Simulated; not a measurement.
# Cs2YCl6Na, r2SCAN: a self-consistent calculation at fixed positions

Program: an electronic-structure code (development build), plane waves with its own PAW datasets. The cell is strained, with displaced atoms. It was generated, and needn't be a real material.

## Input

Lengths are in Å, energies in eV and positions fractional. Keys for the starting density, mixing and convergence are left out.

```yaml
crystal:
  lattice:
    - [-0.006522, 5.404774, 5.332314]
    - [5.336378, 0.001537, 5.324255]
    - [5.295587, 5.355924, 0.042328]
  atoms:
    - { symbol: Cs, position: [0.217232, 0.261653, 0.295542] }
    - { symbol: Cs, position: [0.751051, 0.766955, 0.728458] }
    - { symbol: "Y", position: [0.082047, 0.943854, 0.973723] }
    - { symbol: Cl, position: [0.754705, 0.252436, 0.252363] }
    - { symbol: Cl, position: [0.267072, 0.755195, 0.230235] }
    - { symbol: Cl, position: [0.268028, 0.716368, 0.760973] }
    - { symbol: Cl, position: [0.787502, 0.239144, 0.733559] }
    - { symbol: Cl, position: [0.219137, 0.241095, 0.786992] }
    - { symbol: Cl, position: [0.763307, 0.747845, 0.261801] }
    - { symbol: Na, position: [0.537837, 0.495998, 0.431431] }
kpoints:
  mp_grid: { grid: [3, 3, 3], shift: [0.5, 0.0, 0.5] }
magnetization:
  spin_polarized: false
scf:
  occupations: { method: fermi_dirac, width: 0.011 }
  lower_state_search: "off"
hamiltonian:
  pseudopotentials: { kind: paw }
  xc: r2scan
basis:
  ecutwfc: 500
```

## Result

- Free energy: -23244.3061 eV per cell, -2324.4306 eV per atom (its zero depends on the PAW datasets)
- Energy extrapolated to zero smearing: -23244.3061 eV per cell
- Valence electrons: 80
- k-points at the start of the run: 14
- Spin: not polarised

Electrons near each atom are the smooth valence density's integral over a sphere (radii in Å: Cs 1.40, Y 1.40, Cl 1.28, Na 1.40). The spheres may overlap, only waves up to 11 Å⁻¹ are summed, and the values aren't ionic charges.

| Atom | Electrons |
|---|---|
| Cs 1 | 6.68 |
| Cs 2 | 6.67 |
| Y 3 | 9.02 |
| Cl 4 | 6.27 |
| Cl 5 | 6.33 |
| Cl 6 | 6.32 |
| Cl 7 | 6.23 |
| Cl 8 | 6.31 |
| Cl 9 | 6.25 |
| Na 10 | 8.49 |

Long-wave Fourier components of the smooth valence density, as the integral over the cell of the density times exp(-iG·r), in electrons:

| h k l | d, Å | Re | Im |
|---|---|---|---|
| 1 0 0 | 6.184 | 3.06 | -1.92 |
| 1 1 1 | 6.175 | 2.70 | -1.82 |
| 0 1 0 | 6.172 | -0.20 | 2.43 |
| 0 0 1 | 6.110 | -0.15 | -1.97 |
| 1 0 1 | 5.379 | 14.7 | -3.36 |
| 0 1 1 | 5.319 | 13.7 | 9.00 |
| 1 1 0 | 5.307 | 15.2 | -5.59 |
| 1 -1 0 | 3.799 | 10.8 | -1.86 |
| 2 1 1 | 3.796 | 12.7 | -1.88 |
| 1 2 1 | 3.769 | 12.5 | 2.00 |
| 1 1 2 | 3.765 | 10.8 | 2.18 |
| 0 1 -1 | 3.760 | 12.2 | -1.35 |
| 1 0 -1 | 3.745 | 9.47 | -11.4 |
| 2 0 1 | 3.251 | -3.59 | -3.71 |

This state isn't known to be the ground state.
